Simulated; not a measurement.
# CaSb6Au, PBE: a self-consistent calculation at fixed positions

Program: an electronic-structure code (development build), plane waves with its own PAW datasets. The cell is a known structure type with other elements put in, then strained and with its atoms displaced. It was generated, and needn't be a real material.

## Input

Lengths are in Å, energies in eV and positions fractional. Keys for the starting density, mixing and convergence are left out.

```yaml
crystal:
  lattice:
    - [3.328449, 5.766174, 0.021358]
    - [-3.255103, 5.723828, -0.059842]
    - [-3.203463, 1.873003, 6.242677]
  atoms:
    - { symbol: Ca, position: [0.473093, 0.02084, 0.502185] }
    - { symbol: Sb, position: [0.236229, 0.860839, 0.771923] }
    - { symbol: Sb, position: [0.90511, 0.470718, 0.783032] }
    - { symbol: Sb, position: [0.630082, 0.134379, 0.778404] }
    - { symbol: Sb, position: [0.759823, 0.134425, 0.199395] }
    - { symbol: Sb, position: [0.123499, 0.521843, 0.211596] }
    - { symbol: Sb, position: [0.381313, 0.85728, 0.202213] }
    - { symbol: Au, position: [0.000801, 0.986723, 0.009671] }
kpoints:
  mp_grid: { grid: [3, 4, 3], shift: [0.5, 0.5, 0.5] }
magnetization:
  spin_polarized: false
scf:
  occupations: { method: fermi_dirac }
  lower_state_search: "off"
hamiltonian:
  pseudopotentials: { kind: paw }
  xc: pbe
basis:
  ecutwfc: 420
```

## Result

- Free energy: -53865.5666 eV per cell, -6733.1958 eV per atom (its zero depends on the PAW datasets)
- Energy extrapolated to zero smearing: -53865.4815 eV per cell
- Valence electrons: 119
- k-points at the start of the run: 18
- Spin: not polarised

Electrons near each atom are the smooth valence density's integral over a sphere (radii in Å: Ca 1.40, Sb 1.40, Au 1.40). The spheres may overlap, only waves up to 11 Å⁻¹ are summed, and the values aren't ionic charges.

| Atom | Electrons |
|---|---|
| Ca 1 | 8.85 |
| Sb 2 | 13.16 |
| Sb 3 | 13.02 |
| Sb 4 | 13.13 |
| Sb 5 | 13.33 |
| Sb 6 | 13.21 |
| Sb 7 | 13.12 |
| Au 8 | 18.93 |

Long-wave Fourier components of the smooth valence density, as its integral over the cell times exp(-iG·r), in electrons:

| h k l | d, Å | Re | Im |
|---|---|---|---|
| 0 0 1 | 6.288 | 26.0 | 0.10 |
| 1 0 0 | 5.522 | 11.5 | -2.55 |
| 1 1 0 | 5.506 | 13.6 | 2.57 |
| 0 1 1 | 5.402 | 14.1 | 1.90 |
| 0 1 0 | 4.919 | 30.5 | 0.36 |
| 1 1 1 | 4.891 | 32.5 | 0.74 |
| 1 0 -1 | 4.867 | 31.2 | 0.85 |
| 1 0 1 | 3.677 | 13.5 | 2.41 |
| 1 1 -1 | 3.658 | 14.0 | 2.80 |
| 0 1 2 | 3.585 | 16.3 | -4.69 |
| 2 1 0 | 3.329 | -6.79 | 2.58 |
| 1 2 1 | 3.292 | -1.67 | 0.41 |
| 1 -1 -1 | 3.291 | -16.5 | 5.47 |
| 0 1 -1 | 3.179 | 4.81 | 1.55 |

This state isn't known to be the ground state.
